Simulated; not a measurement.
# Cu2Bi2Ba2, PBE: a self-consistent calculation at fixed positions

Program: an electronic-structure code (development build), plane waves with its own PAW datasets. The cell is strained, with displaced atoms. It was generated, and needn't be a real material.

## Input

Lengths are in Å, energies in eV and positions fractional. Keys for the starting density, mixing and convergence are left out.

```yaml
crystal:
  lattice:
    - [4.824084, 0.020187, -0.001028]
    - [-2.394559, 4.189239, 0.012095]
    - [-0.002053, 0.026707, 9.654062]
  atoms:
    - { symbol: Cu, position: [0.316549, 0.651746, 0.743219] }
    - { symbol: Cu, position: [0.658835, 0.3171, 0.244843] }
    - { symbol: Bi, position: [0.336268, 0.674672, 0.248569] }
    - { symbol: Bi, position: [0.659354, 0.340743, 0.748281] }
    - { symbol: Ba, position: [0.994117, 0.983103, 0.999591] }
    - { symbol: Ba, position: [0.989815, 0.997855, 0.49338] }
kpoints:
  mp_grid: { grid: [4, 4, 2], shift: [0.5, 0.0, 0.5] }
magnetization:
  spin_polarized: false
scf:
  occupations: { method: gaussian, width: 0.1498 }
  lower_state_search: "off"
hamiltonian:
  pseudopotentials: { kind: paw }
  xc: pbe
basis:
  ecutwfc: 420
```

## Result

- Free energy: -49945.8994 eV per cell, -8324.3166 eV per atom (its zero depends on the PAW datasets)
- Energy extrapolated to zero smearing: -49945.8992 eV per cell
- Valence electrons: 88
- k-points at the start of the run: 16
- Spin: not polarised

Electrons near each atom are the smooth valence density's integral over a sphere (radii in Å: Cu 1.40, Bi 1.40, Ba 1.40). The spheres may overlap, only waves up to 11 Å⁻¹ are summed, and the values aren't ionic charges.

| Atom | Electrons |
|---|---|
| Cu 1 | 18.31 |
| Cu 2 | 18.32 |
| Bi 3 | 12.94 |
| Bi 4 | 12.93 |
| Ba 5 | 7.37 |
| Ba 6 | 7.37 |

Long-wave Fourier components of the smooth valence density, as the integral over the cell of the density times exp(-iG·r), in electrons:

| h k l | d, Å | Re | Im |
|---|---|---|---|
| 0 0 1 | 9.654 | -0.21 | -0.34 |
| 0 0 2 | 4.827 | -44.5 | -2.46 |
| 0 1 0 | 4.199 | -16.0 | -0.42 |
| 1 0 0 | 4.198 | -15.9 | -0.81 |
| 1 -1 0 | 4.168 | -16.5 | -0.37 |
| 0 1 1 | 3.858 | -10.2 | -4.15 |
| 1 0 1 | 3.853 | 11.1 | 2.52 |
| 1 0 -1 | 3.847 | -11.1 | -0.99 |
| 0 1 -1 | 3.843 | 10.5 | 3.34 |
| 1 -1 -1 | 3.831 | 9.70 | -2.90 |
| 1 -1 1 | 3.822 | -9.59 | 0.02 |
| 0 0 3 | 3.218 | 0.53 | -0.40 |
| 0 1 2 | 3.177 | 30.7 | 3.13 |
| 1 0 2 | 3.171 | 30.1 | 3.12 |

This state isn't known to be the ground state.
